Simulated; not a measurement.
# NaBr6YCs2, PBE: a self-consistent calculation at fixed positions

Program: an electronic-structure code (development build), plane waves with its own PAW datasets. The cell is strained, with displaced atoms. It was generated, and needn't be a real material.

## Input

Lengths are in Å, energies in eV and positions fractional. Keys for the starting density, mixing and convergence are left out.

```yaml
crystal:
  lattice:
    - [0.069543, 5.877343, 5.720954]
    - [5.671486, 0.111222, 5.679276]
    - [5.663124, 5.827302, 0.119584]
  atoms:
    - { symbol: Na, position: [0.516541, 0.496784, 0.46817] }
    - { symbol: Br, position: [0.748398, 0.259306, 0.196176] }
    - { symbol: Br, position: [0.21603, 0.766911, 0.236822] }
    - { symbol: Br, position: [0.242394, 0.744378, 0.709756] }
    - { symbol: Br, position: [0.740899, 0.267415, 0.722215] }
    - { symbol: Br, position: [0.248507, 0.256864, 0.745148] }
    - { symbol: Br, position: [0.774641, 0.773484, 0.252526] }
    - { symbol: "Y", position: [0.004172, 0.976389, 0.015959] }
    - { symbol: Cs, position: [0.287883, 0.205649, 0.256224] }
    - { symbol: Cs, position: [0.778704, 0.73915, 0.735188] }
kpoints:
  mp_grid: { grid: [3, 3, 3], shift: [0.0, 0.5, 0.5] }
magnetization:
  spin_polarized: false
scf:
  occupations: { method: fermi_dirac }
  lower_state_search: "off"
hamiltonian:
  pseudopotentials: { kind: paw }
  xc: pbe
basis:
  ecutwfc: 420
```

## Result

- Free energy: -33393.0743 eV per cell, -3339.3074 eV per atom (its zero depends on the PAW datasets)
- Energy extrapolated to zero smearing: -33393.0743 eV per cell
- Valence electrons: 80
- k-points at the start of the run: 14
- Spin: not polarised

Electrons near each atom are the smooth valence density's integral over a sphere (radii in Å: Na 1.40, Br 1.40, Y 1.40, Cs 1.40). The spheres may overlap, only waves up to 11 Å⁻¹ are summed, and the values aren't ionic charges.

| Atom | Electrons |
|---|---|
| Na 1 | 8.28 |
| Br 2 | 6.16 |
| Br 3 | 6.19 |
| Br 4 | 6.10 |
| Br 5 | 6.08 |
| Br 6 | 6.10 |
| Br 7 | 6.22 |
| Y 8 | 8.98 |
| Cs 9 | 6.67 |
| Cs 10 | 6.68 |

Long-wave Fourier components of the smooth valence density, as its integral over the cell times exp(-iG·r), in electrons:

| h k l | d, Å | Re | Im |
|---|---|---|---|
| 1 1 1 | 6.683 | 2.68 | -1.00 |
| 1 0 0 | 6.574 | 2.55 | 0.73 |
| 0 1 0 | 6.514 | 2.11 | 1.16 |
| 0 0 1 | 6.499 | -0.41 | -2.18 |
| 1 0 1 | 5.795 | 14.8 | 1.88 |
| 1 1 0 | 5.638 | 15.0 | 3.19 |
| 0 1 1 | 5.632 | 15.2 | -4.29 |
| 2 1 1 | 4.099 | 15.1 | 0.40 |
| 1 1 2 | 4.060 | 16.1 | -7.07 |
| 1 -1 0 | 4.018 | 14.1 | -7.87 |
| 1 2 1 | 4.012 | 15.2 | 3.67 |
| 0 1 -1 | 3.986 | 14.0 | 2.14 |
| 1 0 -1 | 3.958 | 14.3 | -0.73 |
| 2 1 2 | 3.519 | -0.02 | -2.68 |

This state isn't known to be the ground state.
